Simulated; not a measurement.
# TlKF6Cs2, PBE: a self-consistent calculation at fixed positions

Program: an electronic-structure code (development build), plane waves with its own PAW datasets. The cell is a known structure type with other elements put in, at an estimated volume. It was generated, and needn't be a real material.

## Input

Lengths are in Å, energies in eV and positions fractional. Keys for the starting density, mixing and convergence are left out.

```yaml
crystal:
  lattice:
    - [0.0, 4.705938, 4.705938]
    - [4.705938, 0.0, 4.705938]
    - [4.705938, 4.705938, 0.0]
  atoms:
    - { symbol: Tl, position: [0.0, 0.0, 0.0] }
    - { symbol: K, position: [0.5, 0.5, 0.5] }
    - { symbol: F, position: [0.765, 0.235, 0.235] }
    - { symbol: F, position: [0.235, 0.765, 0.235] }
    - { symbol: F, position: [0.235, 0.765, 0.765] }
    - { symbol: F, position: [0.765, 0.235, 0.765] }
    - { symbol: F, position: [0.235, 0.235, 0.765] }
    - { symbol: F, position: [0.765, 0.765, 0.235] }
    - { symbol: Cs, position: [0.25, 0.25, 0.25] }
    - { symbol: Cs, position: [0.75, 0.75, 0.75] }
kpoints:
  mp_grid: { grid: [4, 4, 4], shift: [0.0, 0.0, 0.0] }
magnetization:
  spin_polarized: false
scf:
  occupations: { method: fermi_dirac }
  lower_state_search: "off"
hamiltonian:
  pseudopotentials: { kind: paw }
  xc: pbe
basis:
  ecutwfc: 420
```

## Result

- Free energy: -29181.5302 eV per cell, -2918.1530 eV per atom (its zero depends on the PAW datasets)
- Energy extrapolated to zero smearing: -29181.5302 eV per cell
- Valence electrons: 82
- k-points at the start of the run: 8
- Spin: not polarised

Electrons near each atom are the smooth valence density's integral over a sphere (radii in Å: Tl 1.40, K 1.40, F 0.96, Cs 1.40). The spheres may overlap, only waves up to 11 Å⁻¹ are summed, and the values aren't ionic charges.

| Atom | Electrons |
|---|---|
| Tl 1 | 11.20 |
| K 2 | 7.93 |
| F 3 | 6.67 |
| F 4 | 6.67 |
| F 5 | 6.67 |
| F 6 | 6.67 |
| F 7 | 6.67 |
| F 8 | 6.67 |
| Cs 9 | 6.68 |
| Cs 10 | 6.68 |

Long-wave Fourier components of the smooth valence density, as its integral over the cell times exp(-iG·r), in electrons:

| h k l | d, Å | Re | Im |
|---|---|---|---|
| 0 0 1 | 5.434 | 6.70 | 0.00 |
| 0 1 0 | 5.434 | 6.70 | 0.00 |
| 1 0 0 | 5.434 | 6.70 | 0.00 |
| 1 1 1 | 5.434 | 6.70 | 0.00 |
| 0 1 1 | 4.706 | 18.5 | 0.00 |
| 1 0 1 | 4.706 | 18.5 | 0.00 |
| 1 1 0 | 4.706 | 18.5 | 0.00 |
| 1 2 1 | 3.328 | 9.10 | 0.00 |
| 2 1 1 | 3.328 | 9.10 | 0.00 |
| 0 1 -1 | 3.328 | 9.10 | 0.00 |
| 1 0 -1 | 3.328 | 9.10 | 0.00 |
| 1 1 2 | 3.328 | 9.10 | 0.00 |
| 1 -1 0 | 3.328 | 9.10 | 0.00 |
| 0 1 2 | 2.838 | 0.68 | 0.00 |

This state isn't known to be the ground state.
